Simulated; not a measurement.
# TmSb, a composed functional: a self-consistent calculation at fixed positions

Program: an electronic-structure code (development build), plane waves with its own PAW datasets. The cell is a known structure type with other elements put in, then strained and with its atoms displaced. It was generated, and needn't be a real material.

## Input

Lengths are in Å, energies in eV and positions fractional. Keys for the starting density, mixing and convergence are left out.

```yaml
crystal:
  lattice:
    - [3.597094, -0.002082, 0.012011]
    - [-0.002082, 3.619702, 0.008664]
    - [0.012011, 0.008664, 3.616383]
  atoms:
    - { symbol: Tm, position: [0.534092, 0.520978, 0.473182] }
    - { symbol: Sb, position: [0.977457, 0.977298, 0.043229] }
kpoints:
  mp_grid: { grid: [5, 5, 5], shift: [0.0, 0.5, 0.5] }
magnetization:
  spin_polarized: false
scf:
  occupations: { method: fermi_dirac, width: 0.0166 }
  lower_state_search: "off"
hamiltonian:
  pseudopotentials: { kind: paw }
  xc:
    exchange: { pbe: { weight: 1.0, kappa: 0.999, mu: 0.2635 } }
    correlation: lda
basis:
  ecutwfc: 420
```

## Result

- Free energy: -19639.8429 eV per cell, -9819.9215 eV per atom (its zero depends on the PAW datasets)
- Energy extrapolated to zero smearing: -19639.8394 eV per cell
- Valence electrons: 38
- k-points at the start of the run: 63
- Spin: not polarised

Electrons near each atom are the smooth valence density's integral over a sphere (radii in Å: Tm 1.40, Sb 1.40). The spheres may overlap, only waves up to 11 Å⁻¹ are summed, and the values aren't ionic charges.

| Atom | Electrons |
|---|---|
| Tm 1 | 21.05 |
| Sb 2 | 13.41 |

Long-wave Fourier components of the smooth valence density, as its integral over the cell times exp(-iG·r), in electrons:

| h k l | d, Å | Re | Im |
|---|---|---|---|
| 0 1 0 | 3.620 | -7.05 | 3.80 |
| 0 0 1 | 3.616 | -7.22 | -5.75 |
| 1 0 0 | 3.597 | -6.78 | 5.19 |
| 0 1 1 | 2.564 | 22.0 | -0.47 |
| 1 0 1 | 2.559 | 22.0 | -1.65 |
| 1 -1 0 | 2.553 | 22.0 | -1.18 |
| 0 1 -1 | 2.552 | 20.7 | -1.14 |
| 1 1 0 | 2.550 | 20.8 | -2.69 |
| 1 0 -1 | 2.542 | 20.2 | -2.25 |
| 1 1 1 | 2.092 | -5.94 | 2.23 |
| 1 -1 1 | 2.087 | -6.31 | -2.68 |
| 1 -1 -1 | 2.084 | -5.97 | 4.65 |
| 1 1 -1 | 2.076 | -5.49 | 9.16 |
| 0 2 0 | 1.810 | 15.0 | -1.31 |

This state isn't known to be the ground state.
